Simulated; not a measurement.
# H2GdCo2, PBE: a self-consistent calculation at fixed positions

Program: an electronic-structure code (development build), plane waves with its own PAW datasets. The cell is a known structure type with other elements put in, then strained and with its atoms displaced. It was generated, and needn't be a real material.

## Input

Lengths are in Å, energies in eV and positions fractional. Keys for the starting density, mixing and convergence are left out.

```yaml
crystal:
  lattice:
    - [-0.001684, 3.689235, 0.006482]
    - [3.667404, -0.001684, -0.014]
    - [1.851974, 1.834926, -5.032421]
  atoms:
    - { symbol: H, position: [0.342874, 0.338615, 0.259802] }
    - { symbol: H, position: [0.611498, 0.680688, 0.741748] }
    - { symbol: Gd, position: [0.023059, 0.919482, 0.964986] }
    - { symbol: Co, position: [0.73376, 0.254047, 0.490854] }
    - { symbol: Co, position: [0.312596, 0.797037, 0.448351] }
kpoints:
  mp_grid: { grid: [5, 5, 4], shift: [0.0, 0.5, 0.5] }
magnetization:
  spin_polarized: false
scf:
  occupations: { method: fermi_dirac }
  lower_state_search: "off"
hamiltonian:
  pseudopotentials: { kind: paw }
  xc: pbe
basis:
  ecutwfc: 420
```

## Result

- Free energy: -19607.9352 eV per cell, -3921.5870 eV per atom (its zero depends on the PAW datasets)
- Energy extrapolated to zero smearing: -19607.4204 eV per cell
- Valence electrons: 54
- k-points at the start of the run: 50
- Spin: not polarised

Electrons near each atom are the smooth valence density's integral over a sphere (radii in Å: H 0.66, Gd 1.40, Co 1.39). The spheres may overlap, only waves up to 11 Å⁻¹ are summed, and the values aren't ionic charges.

| Atom | Electrons |
|---|---|
| H 1 | 0.56 |
| H 2 | 0.55 |
| Gd 3 | 15.82 |
| Co 4 | 16.45 |
| Co 5 | 16.48 |

Long-wave Fourier components of the smooth valence density, as its integral over the cell times exp(-iG·r), in electrons:

| h k l | d, Å | Re | Im |
|---|---|---|---|
| 0 0 1 | 5.029 | -15.6 | -2.56 |
| 1 0 0 | 3.467 | 4.12 | -0.87 |
| 1 0 1 | 3.460 | 13.8 | 0.86 |
| 0 1 1 | 3.454 | 7.53 | 7.89 |
| 0 1 0 | 3.437 | 13.2 | 5.18 |
| 1 -1 0 | 2.602 | -14.6 | -5.75 |
| 1 1 1 | 2.600 | -13.5 | 7.77 |
| 0 0 2 | 2.514 | 27.1 | 11.9 |
| 1 0 -1 | 2.485 | 16.9 | -5.76 |
| 0 1 2 | 2.484 | 2.81 | 6.40 |
| 1 0 2 | 2.477 | 9.51 | 2.71 |
| 0 1 -1 | 2.465 | 3.71 | 4.49 |
| 1 -1 -1 | 2.318 | 26.0 | -9.85 |
| 1 1 2 | 2.312 | 27.2 | 7.48 |

This state isn't known to be the ground state.
